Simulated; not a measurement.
# Li4Si2O6, PBE: a self-consistent calculation at fixed positions

Program: an electronic-structure code (development build), plane waves with its own PAW datasets. The cell is a slab in vacuum. It was generated, and needn't be a real material.

## Input

Lengths are in Å, energies in eV and positions fractional. Keys for the starting density, mixing and convergence are left out.

```yaml
crystal:
  lattice:
    - [5.536049, 0.0, 0.0]
    - [-0.000136, 4.740741, 0.0]
    - [0.0, 0.0, 19.54861938]
  atoms:
    - { symbol: Li, position: [0.927569, 0.031352, 0.58210313] }
    - { symbol: Li, position: [0.268391, 0.489668, 0.56690949] }
    - { symbol: Li, position: [0.440271, 0.986981, 0.49918997] }
    - { symbol: Li, position: [0.292838, 0.494667, 0.41193437] }
    - { symbol: Si, position: [0.75358, 0.508565, 0.49377782] }
    - { symbol: Si, position: [0.935911, 0.013461, 0.41885895] }
    - { symbol: O, position: [0.928446, 0.596002, 0.56177048] }
    - { symbol: O, position: [0.28331, 0.076552, 0.58806563] }
    - { symbol: O, position: [0.474236, 0.5951, 0.49097473] }
    - { symbol: O, position: [0.209038, 0.075827, 0.41583816] }
    - { symbol: O, position: [0.788053, 0.175762, 0.47857848] }
    - { symbol: O, position: [0.900822, 0.634881, 0.42290217] }
kpoints:
  mp_grid: { grid: [3, 4, 1], shift: [0.5, 0.0, 0.0] }
magnetization:
  spin_polarized: false
scf:
  occupations: { method: fermi_dirac }
hamiltonian:
  pseudopotentials: { kind: paw }
  xc: pbe
basis:
  ecutwfc: 420
efield:
  axis: 3
  dipole_correction: true
  amplitude: -0.15
```

## Result

- Free energy: -5502.5894 eV per cell, -458.5491 eV per atom (its zero depends on the PAW datasets)
- Energy extrapolated to zero smearing: -5502.4645 eV per cell
- Valence electrons: 56
- k-points at the start of the run: 7
- Spin: not polarised

Electrons near each atom are the smooth valence density's integral over a sphere (radii in Å: Li 1.40, Si 1.40, O 0.95). The spheres may overlap, only waves up to 11 Å⁻¹ are summed, and the values aren't ionic charges.

| Atom | Electrons |
|---|---|
| Li 1 | 2.82 |
| Li 2 | 3.28 |
| Li 3 | 3.42 |
| Li 4 | 2.99 |
| Si 5 | 6.87 |
| Si 6 | 5.89 |
| O 7 | 5.71 |
| O 8 | 5.45 |
| O 9 | 5.86 |
| O 10 | 5.81 |
| O 11 | 5.99 |
| O 12 | 5.80 |

Long-wave Fourier components of the smooth valence density, as its integral over the cell times exp(-iG·r), in electrons:

| h k l | d, Å | Re | Im |
|---|---|---|---|
| 0 0 1 | 19.549 | -50.8 | -2.35 |
| 0 0 2 | 9.774 | 37.1 | 3.90 |
| 0 0 3 | 6.516 | -19.4 | -4.28 |
| 1 0 0 | 5.536 | 7.02 | -2.02 |
| 1 0 1 | 5.327 | -4.21 | -0.44 |
| 1 0 -1 | 5.327 | -6.88 | 2.05 |
| 0 0 4 | 4.887 | 2.82 | 3.73 |
| 1 0 2 | 4.817 | -0.72 | 4.12 |
| 1 0 -2 | 4.817 | 3.94 | 0.57 |
| 0 1 0 | 4.741 | -0.47 | -0.12 |
| 0 1 1 | 4.607 | 1.63 | 0.28 |
| 0 1 -1 | 4.607 | 0.74 | -0.39 |
| 0 1 2 | 4.266 | -3.46 | 0.09 |
| 0 1 -2 | 4.266 | -2.34 | 0.86 |

This state isn't known to be the ground state.
